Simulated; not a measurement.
# NaBe7S8, PBE: a self-consistent calculation at fixed positions

Program: an electronic-structure code (development build), plane waves with its own PAW datasets. The cell is a crystal's, with a point defect. It was generated, and needn't be a real material.

## Input

Lengths are in Å, energies in eV and positions fractional. Keys for the starting density, mixing and convergence are left out.

```yaml
crystal:
  lattice:
    - [0.0, 4.90614175, 4.90614175]
    - [4.90614175, 0.0, 4.90614175]
    - [4.90614175, 4.90614175, 0.0]
  atoms:
    - { symbol: Na, position: [0.0, 0.0, 0.0] }
    - { symbol: Be, position: [0.0, 0.0, 0.5] }
    - { symbol: Be, position: [0.0, 0.5, 0.0] }
    - { symbol: Be, position: [0.0, 0.5, 0.5] }
    - { symbol: Be, position: [0.5, 0.0, 0.0] }
    - { symbol: Be, position: [0.5, 0.0, 0.5] }
    - { symbol: Be, position: [0.5, 0.5, 0.0] }
    - { symbol: Be, position: [0.5, 0.5, 0.5] }
    - { symbol: S, position: [0.125, 0.125, 0.125], spin: 0.25 }
    - { symbol: S, position: [0.125, 0.125, 0.625], spin: 0.25 }
    - { symbol: S, position: [0.125, 0.625, 0.125], spin: 0.25 }
    - { symbol: S, position: [0.125, 0.625, 0.625] }
    - { symbol: S, position: [0.625, 0.125, 0.125], spin: 0.25 }
    - { symbol: S, position: [0.625, 0.125, 0.625] }
    - { symbol: S, position: [0.625, 0.625, 0.125] }
    - { symbol: S, position: [0.625, 0.625, 0.625] }
kpoints:
  mp_grid: { grid: [3, 3, 3], shift: [0.0, 0.0, 0.0] }
magnetization:
  spin_polarized: true
scf:
  occupations: { method: gaussian, width: 0.036 }
hamiltonian:
  pseudopotentials: { kind: paw }
  xc: pbe
basis:
  ecutwfc: 420
```

## Result

- Free energy: -9363.7258 eV per cell, -585.2329 eV per atom (its zero depends on the PAW datasets)
- Energy extrapolated to zero smearing: -9363.7236 eV per cell
- Valence electrons: 71
- k-points at the start of the run: 4
- Spin: collinear
- Total spin moment of the cell: about 0.8 μB

Electrons near each atom are the smooth valence density's integral over a sphere (radii in Å: Na 1.40, Be 1.31, S 1.32). The spheres may overlap, only waves up to 11 Å⁻¹ are summed, and the values aren't ionic charges. The spin moments are the program's own, from other spheres that don't overlap.

| Atom | Electrons | Spin moment, μB |
|---|---|---|
| Na 1 | 9.73 | 0.02 |
| Be 2 | 2.30 | 0.00 |
| Be 3 | 2.30 | 0.00 |
| Be 4 | 2.30 | 0.00 |
| Be 5 | 2.30 | 0.00 |
| Be 6 | 2.30 | 0.00 |
| Be 7 | 2.30 | 0.00 |
| Be 8 | 2.30 | 0.00 |
| S 9 | 5.54 | 0.10 |
| S 10 | 5.54 | 0.10 |
| S 11 | 5.54 | 0.10 |
| S 12 | 5.55 | 0.01 |
| S 13 | 5.54 | 0.10 |
| S 14 | 5.55 | 0.01 |
| S 15 | 5.55 | 0.01 |
| S 16 | 5.55 | 0.01 |

Long-wave Fourier components of the smooth valence density, as its integral over the cell times exp(-iG·r), in electrons:

| h k l | d, Å | Re | Im |
|---|---|---|---|
| 0 0 1 | 5.665 | 6.73 | -0.07 |
| 0 1 0 | 5.665 | 6.73 | -0.07 |
| 1 0 0 | 5.665 | 6.73 | -0.07 |
| 1 1 1 | 5.665 | 6.73 | 0.07 |
| 0 1 1 | 4.906 | 6.58 | 0.00 |
| 1 0 1 | 4.906 | 6.58 | 0.00 |
| 1 1 0 | 4.906 | 6.58 | 0.00 |
| 0 1 -1 | 3.469 | 6.36 | 0.00 |
| 1 0 -1 | 3.469 | 6.36 | 0.00 |
| 1 1 2 | 3.469 | 6.36 | 0.00 |
| 1 2 1 | 3.469 | 6.36 | 0.00 |
| 1 -1 0 | 3.469 | 6.36 | 0.00 |
| 2 1 1 | 3.469 | 6.36 | 0.00 |
| 0 1 2 | 2.958 | 6.09 | 0.02 |

This state isn't known to be the ground state.
